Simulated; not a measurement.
# Mn4O8H4, a composed functional +U: a self-consistent calculation at fixed positions

Program: an electronic-structure code (development build), plane waves with its own PAW datasets. The cell is a crystal's, with a point defect. It was generated, and needn't be a real material.

## Input

Lengths are in Å, energies in eV and positions fractional. Keys for the starting density, mixing and convergence are left out.

```yaml
crystal:
  lattice:
    - [5.30415, 0.220748, -0.277487]
    - [0.219624, 5.257464, 0.054471]
    - [-2.442225, -0.041254, 4.986844]
  atoms:
    - { symbol: Mn, position: [0.750248, 0.010843, 0.749948] }
    - { symbol: O, position: [0.239597, 0.497604, 0.743991] }
    - { symbol: Mn, position: [0.244001, 0.987823, 0.248583] }
    - { symbol: Mn, position: [0.769723, 0.493168, 0.259285] }
    - { symbol: Mn, position: [0.87633, 0.127016, 0.11657] }
    - { symbol: O, position: [0.120807, 0.633521, 0.391937] }
    - { symbol: O, position: [0.142865, 0.863384, 0.888056] }
    - { symbol: O, position: [0.881841, 0.378276, 0.622205] }
    - { symbol: O, position: [0.367342, 0.117909, 0.63258] }
    - { symbol: O, position: [0.627045, 0.628313, 0.863285] }
    - { symbol: O, position: [0.641302, 0.874126, 0.37301] }
    - { symbol: O, position: [0.374165, 0.365082, 0.132695] }
    - { symbol: H, position: [0.294905, 0.018887, 0.726353] }
    - { symbol: H, position: [0.735457, 0.519679, 0.780544] }
    - { symbol: H, position: [0.727653, 0.970387, 0.283463] }
    - { symbol: H, position: [0.288452, 0.470599, 0.224917] }
kpoints:
  mp_grid: { grid: [4, 4, 4], shift: [0.0, 0.5, 0.5] }
magnetization:
  spin_polarized: false
scf:
  occupations: { method: fermi_dirac }
  lower_state_search: "off"
hamiltonian:
  pseudopotentials: { kind: paw }
  xc:
    exchange: { pbe: { weight: 1.0, kappa: 0.485, mu: 0.2443 } }
    correlation: pbesol
  hubbard:
    projectors: all-electron-ortho-atomic
    sites: [{ species: Mn, l: d, u_eff: 5.01 }]
basis:
  ecutwfc: 420
```

## Result

- Free energy: -20194.3240 eV per cell, -1262.1452 eV per atom (its zero depends on the PAW datasets)
- Energy extrapolated to zero smearing: -20194.2274 eV per cell
- Valence electrons: 112
- k-points at the start of the run: 32
- Spin: not polarised

Electrons near each atom are the smooth valence density's integral over a sphere (radii in Å: Mn 1.40, O 0.95, H 0.66). The spheres may overlap, only waves up to 11 Å⁻¹ are summed, and the values aren't ionic charges.

| Atom | Electrons |
|---|---|
| Mn 1 | 15.63 |
| O 2 | 5.16 |
| Mn 3 | 16.00 |
| Mn 4 | 15.24 |
| Mn 5 | 16.18 |
| O 6 | 5.51 |
| O 7 | 5.58 |
| O 8 | 5.52 |
| O 9 | 5.88 |
| O 10 | 5.69 |
| O 11 | 5.85 |
| O 12 | 5.75 |
| H 13 | 1.07 |
| H 14 | 0.93 |
| H 15 | 1.06 |
| H 16 | 1.04 |

Eigenvalues of the Hubbard occupation matrices (for one spin):

- Mn 1 3d: 0.18 0.29 0.46 0.89 0.95
- Mn 3 3d: 0.16 0.31 0.62 0.81 0.93
- Mn 4 3d: 0.10 0.27 0.42 0.95 0.95
- Mn 5 3d: 0.21 0.36 0.74 0.81 0.87

Long-wave Fourier components of the smooth valence density, as its integral over the cell times exp(-iG·r), in electrons:

| h k l | d, Å | Re | Im |
|---|---|---|---|
| 0 1 0 | 5.242 | 13.2 | -5.43 |
| 0 0 1 | 4.851 | 4.61 | -11.9 |
| 1 0 -1 | 4.670 | 6.74 | 8.26 |
| 1 0 0 | 4.629 | 7.63 | 12.0 |
| 1 1 0 | 3.627 | 6.47 | -7.06 |
| 0 1 1 | 3.610 | 2.20 | -0.98 |
| 1 1 -1 | 3.596 | 40.8 | 4.62 |
| 0 1 -1 | 3.513 | 7.33 | -6.96 |
| 1 -1 -1 | 3.388 | 30.7 | 5.09 |
| 1 -1 0 | 3.332 | -3.07 | -0.60 |
| 1 0 -2 | 2.773 | 0.35 | -1.55 |
| 1 0 1 | 2.747 | -0.03 | -2.32 |
| 2 0 -1 | 2.649 | -5.50 | -0.68 |
| 0 2 0 | 2.621 | 32.2 | -4.39 |

This state isn't known to be the ground state.
